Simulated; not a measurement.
# O3VSm, PBE: a self-consistent calculation at fixed positions

Program: an electronic-structure code (development build), plane waves with its own PAW datasets. The cell matches entry 4124860 of the Crystallography Open Database, at 0.972 times its volume per atom.

## Input

Lengths are in Å, energies in eV and positions fractional. Keys for the starting density, mixing and convergence are left out.

```yaml
crystal:
  lattice:
    - [3.852975, 0.0, 0.0]
    - [0.0, 3.852975, 0.0]
    - [0.0, 0.0, 3.852975]
  atoms:
    - { symbol: O, position: [0.5, 0.5, 0.0] }
    - { symbol: O, position: [0.0, 0.5, 0.5] }
    - { symbol: O, position: [0.5, 0.0, 0.5] }
    - { symbol: V, position: [0.5, 0.5, 0.5] }
    - { symbol: Sm, position: [0.0, 0.0, 0.0] }
kpoints:
  mp_grid: { grid: [5, 5, 5], shift: [0.0, 0.0, 0.0] }
magnetization:
  spin_polarized: false
scf:
  occupations: { method: fermi_dirac }
  lower_state_search: "off"
hamiltonian:
  pseudopotentials: { kind: paw }
  xc: pbe
basis:
  ecutwfc: 420
```

## Result

- Free energy: -12861.3304 eV per cell, -2572.2661 eV per atom (its zero depends on the PAW datasets)
- Energy extrapolated to zero smearing: -12860.9603 eV per cell
- Valence electrons: 47
- k-points at the start of the run: 10
- Spin: not polarised

Electrons near each atom are the smooth valence density's integral over a sphere (radii in Å: O 0.95, V 1.40, Sm 1.40). The spheres may overlap, only waves up to 11 Å⁻¹ are summed, and the values aren't ionic charges.

| Atom | Electrons |
|---|---|
| O 1 | 5.73 |
| O 2 | 5.73 |
| O 3 | 5.73 |
| V 4 | 13.55 |
| Sm 5 | 13.63 |

Long-wave Fourier components of the smooth valence density, as the integral over the cell of the density times exp(-iG·r), in electrons:

| h k l | d, Å | Re | Im |
|---|---|---|---|
| 0 0 1 | 3.853 | -4.04 | 0.00 |
| 0 1 0 | 3.853 | -4.04 | 0.00 |
| 1 0 0 | 3.853 | -4.04 | 0.00 |
| 0 1 1 | 2.724 | 11.4 | 0.00 |
| 0 1 -1 | 2.724 | 11.4 | 0.00 |
| 1 0 1 | 2.724 | 11.4 | 0.00 |
| 1 0 -1 | 2.724 | 11.4 | 0.00 |
| 1 1 0 | 2.724 | 11.4 | 0.00 |
| 1 -1 0 | 2.724 | 11.4 | 0.00 |
| 1 1 1 | 2.224 | 10.1 | 0.00 |
| 1 1 -1 | 2.224 | 10.1 | 0.00 |
| 1 -1 1 | 2.224 | 10.1 | 0.00 |
| 1 -1 -1 | 2.224 | 10.1 | 0.00 |
| 0 0 2 | 1.927 | 18.8 | 0.00 |

This state isn't known to be the ground state. Spin polarisation was switched off, and a magnetic state may lie much lower.
